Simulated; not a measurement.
# Se4I4As4, r2SCAN: a self-consistent calculation at fixed positions

Program: an electronic-structure code (development build), plane waves with its own PAW datasets. The cell is a known structure type with other elements put in, at an estimated volume, with no exact symmetry. It was generated, and needn't be a real material.

## Input

Lengths are in Å, energies in eV and positions fractional. Keys for the starting density, mixing and convergence are left out.

```yaml
crystal:
  lattice:
    - [9.0172043, 0.00385625, 0.05256126]
    - [0.00182756, 4.24436651, 0.02287949]
    - [-0.61504701, 0.0529798, 9.79706346]
  atoms:
    - { symbol: Se, position: [0.100226, 0.081941, 0.229068] }
    - { symbol: Se, position: [0.411781, 0.578657, 0.323483] }
    - { symbol: Se, position: [0.888747, 0.914904, 0.830624] }
    - { symbol: Se, position: [0.583056, 0.476112, 0.649538] }
    - { symbol: I, position: [0.282155, 0.522676, 0.912283] }
    - { symbol: I, position: [0.233303, 0.98202, 0.625749] }
    - { symbol: I, position: [0.735876, 0.426993, 0.071499] }
    - { symbol: I, position: [0.803378, 0.994775, 0.449534] }
    - { symbol: As, position: [0.346438, 0.112939, 0.142242] }
    - { symbol: As, position: [0.128565, 0.641295, 0.364046] }
    - { symbol: As, position: [0.649452, 0.869971, 0.864812] }
    - { symbol: As, position: [0.890188, 0.268621, 0.627386] }
kpoints:
  mp_grid: { grid: [2, 4, 2], shift: [0.0, 0.5, 0.5] }
magnetization:
  spin_polarized: false
scf:
  occupations: { method: fermi_dirac, width: 0.013 }
  lower_state_search: "off"
hamiltonian:
  pseudopotentials: { kind: paw }
  xc: r2scan
basis:
  ecutwfc: 500
```

## Result

- Free energy: -71481.5530 eV per cell, -5956.7961 eV per atom (its zero depends on the PAW datasets)
- Energy extrapolated to zero smearing: -71481.5530 eV per cell
- Valence electrons: 192
- k-points at the start of the run: 8
- Spin: not polarised

Electrons near each atom are the smooth valence density's integral over a sphere (radii in Å: Se 1.40, I 1.40, As 1.40). The spheres may overlap, only waves up to 11 Å⁻¹ are summed, and the values aren't ionic charges.

| Atom | Electrons |
|---|---|
| Se 1 | 15.13 |
| Se 2 | 14.81 |
| Se 3 | 15.15 |
| Se 4 | 14.73 |
| I 5 | 15.02 |
| I 6 | 15.00 |
| I 7 | 15.04 |
| I 8 | 15.28 |
| As 9 | 13.70 |
| As 10 | 13.85 |
| As 11 | 13.86 |
| As 12 | 14.11 |

Long-wave Fourier components of the smooth valence density, as its integral over the cell times exp(-iG·r), in electrons:

| h k l | d, Å | Re | Im |
|---|---|---|---|
| 0 0 1 | 9.800 | -5.74 | 3.93 |
| 1 0 0 | 9.003 | 4.31 | -1.58 |
| 1 0 -1 | 6.826 | 17.6 | 3.27 |
| 1 0 1 | 6.450 | -43.4 | -0.69 |
| 0 0 2 | 4.900 | -13.3 | 1.75 |
| 2 0 0 | 4.501 | -35.4 | 8.71 |
| 1 0 -2 | 4.410 | -3.77 | 13.1 |
| 0 1 0 | 4.244 | 7.61 | 0.73 |
| 1 0 2 | 4.205 | -1.83 | 24.8 |
| 2 0 -1 | 4.182 | -10.7 | 7.47 |
| 2 0 1 | 4.005 | -16.9 | -3.74 |
| 0 1 1 | 3.910 | -11.2 | 4.25 |
| 0 1 -1 | 3.879 | 1.06 | -6.33 |
| 1 1 0 | 3.841 | 35.0 | -2.37 |

This state isn't known to be the ground state.
